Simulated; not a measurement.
# B3Nd3Pt6, r2SCAN: a self-consistent calculation at fixed positions

Program: an electronic-structure code (development build), plane waves with its own PAW datasets. The cell is a known structure type with other elements put in, at an estimated volume. It was generated, and needn't be a real material.

## Input

Lengths are in Å, energies in eV and positions fractional. Keys for the starting density, mixing and convergence are left out.

```yaml
crystal:
  lattice:
    - [5.49129, 0.0, 0.0]
    - [-2.745645, 4.755602, 0.0]
    - [0.0, 0.0, 7.853593]
  atoms:
    - { symbol: B, position: [0.5, 0.0, 0.5] }
    - { symbol: B, position: [0.5, 0.5, 0.83333] }
    - { symbol: B, position: [0.0, 0.5, 0.16667] }
    - { symbol: Nd, position: [0.5, 0.0, 0.0] }
    - { symbol: Nd, position: [0.5, 0.5, 0.33333] }
    - { symbol: Nd, position: [0.0, 0.5, 0.66667] }
    - { symbol: Pt, position: [0.1516, 0.3032, 0.0] }
    - { symbol: Pt, position: [0.8484, 0.1516, 0.33333] }
    - { symbol: Pt, position: [0.6968, 0.8484, 0.66667] }
    - { symbol: Pt, position: [0.8484, 0.6968, 0.0] }
    - { symbol: Pt, position: [0.1516, 0.8484, 0.33333] }
    - { symbol: Pt, position: [0.3032, 0.1516, 0.66667] }
kpoints:
  mp_grid: { grid: [4, 4, 3], shift: [0.0, 0.0, 0.5] }
magnetization:
  spin_polarized: false
scf:
  occupations: { method: fermi_dirac, width: 0.0225 }
  lower_state_search: standard
hamiltonian:
  pseudopotentials: { kind: paw }
  xc: r2scan
basis:
  ecutwfc: 500
```

## Result

- Free energy: -97729.0634 eV per cell, -8144.0886 eV per atom (its zero depends on the PAW datasets)
- Energy extrapolated to zero smearing: -97729.0095 eV per cell
- Valence electrons: 159
- k-points at the start of the run: 8
- Spin: not polarised

Electrons near each atom are the smooth valence density's integral over a sphere (radii in Å: B 1.15, Nd 1.40, Pt 1.40). The spheres may overlap, only waves up to 11 Å⁻¹ are summed, and the values aren't ionic charges.

| Atom | Electrons |
|---|---|
| B 1 | 3.15 |
| B 2 | 3.15 |
| B 3 | 3.15 |
| Nd 4 | 11.52 |
| Nd 5 | 11.52 |
| Nd 6 | 11.52 |
| Pt 7 | 17.20 |
| Pt 8 | 17.20 |
| Pt 9 | 17.20 |
| Pt 10 | 17.20 |
| Pt 11 | 17.20 |
| Pt 12 | 17.20 |

Long-wave Fourier components of the smooth valence density, as the integral over the cell of the density times exp(-iG·r), in electrons:

| h k l | d, Å | Re | Im |
|---|---|---|---|
| 0 1 0 | 4.756 | 12.1 | 0.00 |
| 1 0 0 | 4.756 | 12.1 | 0.00 |
| 1 -1 0 | 4.756 | 12.1 | 0.00 |
| 0 1 1 | 4.068 | -10.8 | 0.00 |
| 0 1 -1 | 4.068 | -10.8 | 0.00 |
| 1 0 1 | 4.068 | 5.39 | -9.33 |
| 1 0 -1 | 4.068 | 5.39 | 9.33 |
| 1 -1 1 | 4.068 | 5.39 | 9.33 |
| 1 -1 -1 | 4.068 | 5.39 | -9.33 |
| 0 1 2 | 3.028 | -4.05 | 0.00 |
| 0 1 -2 | 3.028 | -4.05 | 0.00 |
| 1 0 2 | 3.028 | 2.03 | 3.51 |
| 1 0 -2 | 3.028 | 2.03 | -3.51 |
| 1 -1 2 | 3.028 | 2.03 | -3.51 |

This state isn't known to be the ground state. Spin polarisation was switched off, and a magnetic state may lie much lower.
